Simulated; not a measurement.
# Pb3Tb, r2SCAN: a self-consistent calculation at fixed positions

Program: an electronic-structure code (development build), plane waves with its own PAW datasets. The cell is a known structure type with other elements put in, then strained and with its atoms displaced. It was generated, and needn't be a real material.

## Input

Lengths are in Å, energies in eV and positions fractional. Keys for the starting density, mixing and convergence are left out.

```yaml
crystal:
  lattice:
    - [-0.017285, 4.306675, 4.268064]
    - [4.332114, -0.012415, 4.263194]
    - [4.307366, 4.277057, 0.012333]
  atoms:
    - { symbol: Pb, position: [0.48274, 0.488531, 0.524794] }
    - { symbol: Tb, position: [0.974251, 0.936347, 0.07303] }
    - { symbol: Pb, position: [0.293674, 0.274776, 0.233264] }
    - { symbol: Pb, position: [0.67528, 0.763348, 0.739356] }
kpoints:
  mp_grid: { grid: [4, 4, 4], shift: [0.5, 0.5, 0.0] }
magnetization:
  spin_polarized: false
scf:
  occupations: { method: gaussian, width: 0.0142 }
  lower_state_search: standard
hamiltonian:
  pseudopotentials: { kind: paw }
  xc: r2scan
basis:
  ecutwfc: 500
```

## Result

- Free energy: -45713.7648 eV per cell, -11428.4412 eV per atom (its zero depends on the PAW datasets)
- Energy extrapolated to zero smearing: -45713.7644 eV per cell
- Valence electrons: 61
- k-points at the start of the run: 32
- Spin: not polarised

Electrons near each atom are the smooth valence density's integral over a sphere (radii in Å: Pb 1.40, Tb 1.40). The spheres may overlap, only waves up to 11 Å⁻¹ are summed, and the values aren't ionic charges.

| Atom | Electrons |
|---|---|
| Pb 1 | 11.89 |
| Tb 2 | 16.65 |
| Pb 3 | 11.96 |
| Pb 4 | 11.96 |

Long-wave Fourier components of the smooth valence density, as its integral over the cell times exp(-iG·r), in electrons:

| h k l | d, Å | Re | Im |
|---|---|---|---|
| 1 0 0 | 4.979 | -3.66 | 0.51 |
| 0 1 0 | 4.972 | 2.39 | 5.31 |
| 1 1 1 | 4.953 | 12.5 | 1.82 |
| 0 0 1 | 4.934 | 3.31 | -5.08 |
| 0 1 1 | 4.328 | 4.16 | -1.01 |
| 1 0 1 | 4.298 | 5.09 | -8.17 |
| 1 1 0 | 4.259 | 3.44 | 9.85 |
| 1 -1 0 | 3.065 | 32.9 | 0.61 |
| 1 2 1 | 3.039 | 31.6 | 5.69 |
| 1 1 2 | 3.035 | 32.4 | -3.03 |
| 1 0 -1 | 3.033 | 30.6 | 8.87 |
| 2 1 1 | 3.031 | 29.5 | 5.82 |
| 0 1 -1 | 3.019 | 29.6 | 7.46 |
| 0 2 1 | 2.612 | 4.12 | 3.38 |

This state isn't known to be the ground state.
